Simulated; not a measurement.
# Rb2Cl6Ru2, PBE: a self-consistent calculation at fixed positions

Program: an electronic-structure code (development build), plane waves with its own PAW datasets. The cell is a known structure type with other elements put in, at an estimated volume. It was generated, and needn't be a real material.

## Input

Lengths are in Å, energies in eV and positions fractional. Keys for the starting density, mixing and convergence are left out.

```yaml
crystal:
  lattice:
    - [7.091321, 0.0, 0.0]
    - [-3.545661, 6.141268, 0.0]
    - [0.0, 0.0, 6.021761]
  atoms:
    - { symbol: Rb, position: [0.3333, 0.6667, 0.75] }
    - { symbol: Rb, position: [0.6666, 0.3333, 0.25] }
    - { symbol: Cl, position: [0.1566, 0.8434, 0.25] }
    - { symbol: Cl, position: [0.3132, 0.1566, 0.75] }
    - { symbol: Cl, position: [0.1566, 0.3132, 0.25] }
    - { symbol: Cl, position: [0.8434, 0.1566, 0.75] }
    - { symbol: Cl, position: [0.6868, 0.8434, 0.25] }
    - { symbol: Cl, position: [0.8434, 0.6868, 0.75] }
    - { symbol: Ru, position: [0.0, 0.0, 0.0] }
    - { symbol: Ru, position: [0.0, 0.0, 0.5] }
kpoints:
  mp_grid: { grid: [3, 3, 3], shift: [0.0, 0.0, 0.5] }
magnetization:
  spin_polarized: false
scf:
  occupations: { method: gaussian, width: 0.2489 }
  lower_state_search: "off"
hamiltonian:
  pseudopotentials: { kind: paw }
  xc: pbe
basis:
  ecutwfc: 420
```

## Result

- Free energy: -24778.5933 eV per cell, -2477.8593 eV per atom (its zero depends on the PAW datasets)
- Energy extrapolated to zero smearing: -24778.5132 eV per cell
- Valence electrons: 92
- k-points at the start of the run: 8
- Spin: not polarised

Electrons near each atom are the smooth valence density's integral over a sphere (radii in Å: Rb 1.40, Cl 1.28, Ru 1.40). The spheres may overlap, only waves up to 11 Å⁻¹ are summed, and the values aren't ionic charges.

| Atom | Electrons |
|---|---|
| Rb 1 | 7.43 |
| Rb 2 | 7.43 |
| Cl 3 | 6.26 |
| Cl 4 | 6.26 |
| Cl 5 | 6.26 |
| Cl 6 | 6.26 |
| Cl 7 | 6.26 |
| Cl 8 | 6.26 |
| Ru 9 | 15.10 |
| Ru 10 | 15.10 |

Long-wave Fourier components of the smooth valence density, as its integral over the cell times exp(-iG·r), in electrons:

| h k l | d, Å | Re | Im |
|---|---|---|---|
| 0 1 0 | 6.141 | 29.4 | 0.00 |
| 1 0 0 | 6.141 | 29.4 | 0.00 |
| 1 -1 0 | 6.141 | 29.4 | 0.00 |
| 0 1 1 | 4.300 | -2.69 | 0.00 |
| 0 1 -1 | 4.300 | 2.69 | 0.00 |
| 1 0 1 | 4.300 | 2.69 | 0.00 |
| 1 0 -1 | 4.300 | -2.69 | 0.00 |
| 1 -1 1 | 4.300 | -2.69 | 0.00 |
| 1 -1 -1 | 4.300 | 2.69 | 0.00 |
| 1 1 0 | 3.546 | 23.5 | 0.00 |
| 1 -2 0 | 3.546 | 23.5 | 0.00 |
| 2 -1 0 | 3.546 | 23.5 | 0.01 |
| 0 2 0 | 3.071 | 4.74 | 0.00 |
| 2 0 0 | 3.071 | 4.75 | 0.00 |

This state isn't known to be the ground state.
